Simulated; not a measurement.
# ReSe2F6, PBE +U: a self-consistent calculation at fixed positions

Program: an electronic-structure code (development build), plane waves with its own PAW datasets. The cell is a known structure type with other elements put in, then strained and with its atoms displaced. It was generated, and needn't be a real material.

## Input

Lengths are in Å, energies in eV and positions fractional. Keys for the starting density, mixing and convergence are left out.

```yaml
crystal:
  lattice:
    - [3.396404, 5.876709, 0.005183]
    - [-3.401275, 5.879521, -0.010325]
    - [0.012067, -0.00231, 5.276709]
  atoms:
    - { symbol: Re, position: [0.007859, 0.999029, 0.007157] }
    - { symbol: Se, position: [0.663001, 0.663255, 0.708649] }
    - { symbol: Se, position: [0.336272, 0.338601, 0.305557] }
    - { symbol: F, position: [0.321888, 0.847261, 0.227954] }
    - { symbol: F, position: [0.839603, 0.318442, 0.237673] }
    - { symbol: F, position: [0.837817, 0.849535, 0.25061] }
    - { symbol: F, position: [0.152622, 0.155747, 0.766149] }
    - { symbol: F, position: [0.149162, 0.692958, 0.755089] }
    - { symbol: F, position: [0.675486, 0.162297, 0.786765] }
kpoints:
  mp_grid: { grid: [3, 3, 4], shift: [0.5, 0.5, 0.0] }
magnetization:
  spin_polarized: false
scf:
  occupations: { method: fermi_dirac }
  lower_state_search: "off"
hamiltonian:
  pseudopotentials: { kind: paw }
  xc: pbe
  hubbard:
    projectors: all-electron-ortho-atomic
    sites: [{ species: Re, l: d, u: 1.36, j: 0.9 }]
basis:
  ecutwfc: 420
```

## Result

- Free energy: -26642.4966 eV per cell, -2960.2774 eV per atom (its zero depends on the PAW datasets)
- Energy extrapolated to zero smearing: -26642.0860 eV per cell
- Valence electrons: 89
- k-points at the start of the run: 19
- Spin: not polarised

Electrons near each atom are the smooth valence density's integral over a sphere (radii in Å: Re 1.40, Se 1.40, F 0.96). The spheres may overlap, only waves up to 11 Å⁻¹ are summed, and the values aren't ionic charges.

| Atom | Electrons |
|---|---|
| Re 1 | 12.71 |
| Se 2 | 14.25 |
| Se 3 | 14.25 |
| F 4 | 6.53 |
| F 5 | 6.52 |
| F 6 | 6.52 |
| F 7 | 6.53 |
| F 8 | 6.52 |
| F 9 | 6.52 |

Eigenvalues of the Hubbard occupation matrices (for one spin):

- Re 1 5d: 0.34 0.34 0.54 0.54 0.55

Long-wave Fourier components of the smooth valence density, as its integral over the cell times exp(-iG·r), in electrons:

| h k l | d, Å | Re | Im |
|---|---|---|---|
| 0 1 0 | 5.887 | 7.15 | -0.01 |
| 1 0 0 | 5.883 | 6.39 | -0.16 |
| 1 1 0 | 5.878 | 8.24 | -0.66 |
| 0 0 1 | 5.277 | 7.12 | -0.28 |
| 0 1 -1 | 3.938 | 26.2 | 0.29 |
| 1 0 1 | 3.935 | 2.69 | 0.56 |
| 1 1 -1 | 3.928 | 2.81 | -1.44 |
| 1 1 1 | 3.925 | 26.1 | -2.04 |
| 1 0 -1 | 3.921 | 23.9 | 0.69 |
| 0 1 1 | 3.921 | 3.66 | -0.98 |
| 1 -1 0 | 3.399 | 20.6 | -1.01 |
| 1 2 0 | 3.396 | 20.7 | -0.69 |
| 2 1 0 | 3.394 | 20.4 | -0.79 |
| 0 2 0 | 2.943 | -17.3 | 1.13 |

This state isn't known to be the ground state.
